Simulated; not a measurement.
# Lu2P2O8, r2SCAN: a self-consistent calculation at fixed positions

Program: an electronic-structure code (development build), plane waves with its own PAW datasets. The cell matches entry 9001661 of the Crystallography Open Database, at 1.022 times its volume per atom.

## Input

Lengths are in Å, energies in eV and positions fractional. Keys for the starting density, mixing and convergence are left out.

```yaml
crystal:
  lattice:
    - [-3.41612086, 3.41612086, 2.99502358]
    - [3.41612086, -3.41612086, 2.99502358]
    - [3.41612086, 3.41612086, -2.99502358]
  atoms:
    - { symbol: Lu, position: [0.875, 0.125, 0.75] }
    - { symbol: Lu, position: [0.125, 0.875, 0.25] }
    - { symbol: P, position: [0.625, 0.375, 0.25] }
    - { symbol: P, position: [0.375, 0.625, 0.75] }
    - { symbol: O, position: [0.2873, 0.2138, 0.0735] }
    - { symbol: O, position: [0.2138, 0.6403, 0.9265] }
    - { symbol: O, position: [0.6403, 0.2138, 0.4265] }
    - { symbol: O, position: [0.2138, 0.2873, 0.5735] }
    - { symbol: O, position: [0.7127, 0.7862, 0.9265] }
    - { symbol: O, position: [0.7862, 0.7127, 0.4265] }
    - { symbol: O, position: [0.3597, 0.7862, 0.5735] }
    - { symbol: O, position: [0.7862, 0.3597, 0.0735] }
kpoints:
  mp_grid: { grid: [4, 4, 4], shift: [0.5, 0.5, 0.5] }
magnetization:
  spin_polarized: false
scf:
  occupations: { method: fermi_dirac }
  lower_state_search: "off"
hamiltonian:
  pseudopotentials: { kind: paw }
  xc: r2scan
basis:
  ecutwfc: 500
```

## Result

- Free energy: -35572.7520 eV per cell, -2964.3960 eV per atom (its zero depends on the PAW datasets)
- Energy extrapolated to zero smearing: -35572.7520 eV per cell
- Valence electrons: 108
- k-points at the start of the run: 11
- Spin: not polarised

Electrons near each atom are the smooth valence density's integral over a sphere (radii in Å: Lu 1.40, P 1.39, O 0.95). The spheres may overlap, only waves up to 11 Å⁻¹ are summed, and the values aren't ionic charges.

| Atom | Electrons |
|---|---|
| Lu 1 | 22.91 |
| Lu 2 | 22.91 |
| P 3 | 9.67 |
| P 4 | 9.67 |
| O 5 | 5.96 |
| O 6 | 5.96 |
| O 7 | 5.96 |
| O 8 | 5.96 |
| O 9 | 5.96 |
| O 10 | 5.96 |
| O 11 | 5.96 |
| O 12 | 5.96 |

Long-wave Fourier components of the smooth valence density, as its integral over the cell times exp(-iG·r), in electrons:

| h k l | d, Å | Re | Im |
|---|---|---|---|
| 1 0 -1 | 4.504 | 20.5 | 0.00 |
| 0 1 0 | 4.504 | 20.5 | 0.00 |
| 0 1 -1 | 4.504 | -20.5 | 0.00 |
| 1 0 0 | 4.504 | 20.5 | 0.00 |
| 1 -1 1 | 3.416 | -48.2 | 0.00 |
| 1 -1 -1 | 3.416 | 48.2 | 0.00 |
| 2 -1 0 | 2.722 | -11.6 | 0.00 |
| 2 -1 -1 | 2.722 | 11.6 | 0.00 |
| 0 1 1 | 2.722 | 11.6 | 0.00 |
| 0 1 -2 | 2.722 | -11.6 | 0.00 |
| 1 0 1 | 2.722 | -11.6 | 0.00 |
| 1 0 -2 | 2.722 | -11.6 | 0.00 |
| 1 -2 0 | 2.722 | -11.6 | 0.00 |
| 1 -2 1 | 2.722 | -11.6 | 0.00 |

This state isn't known to be the ground state.
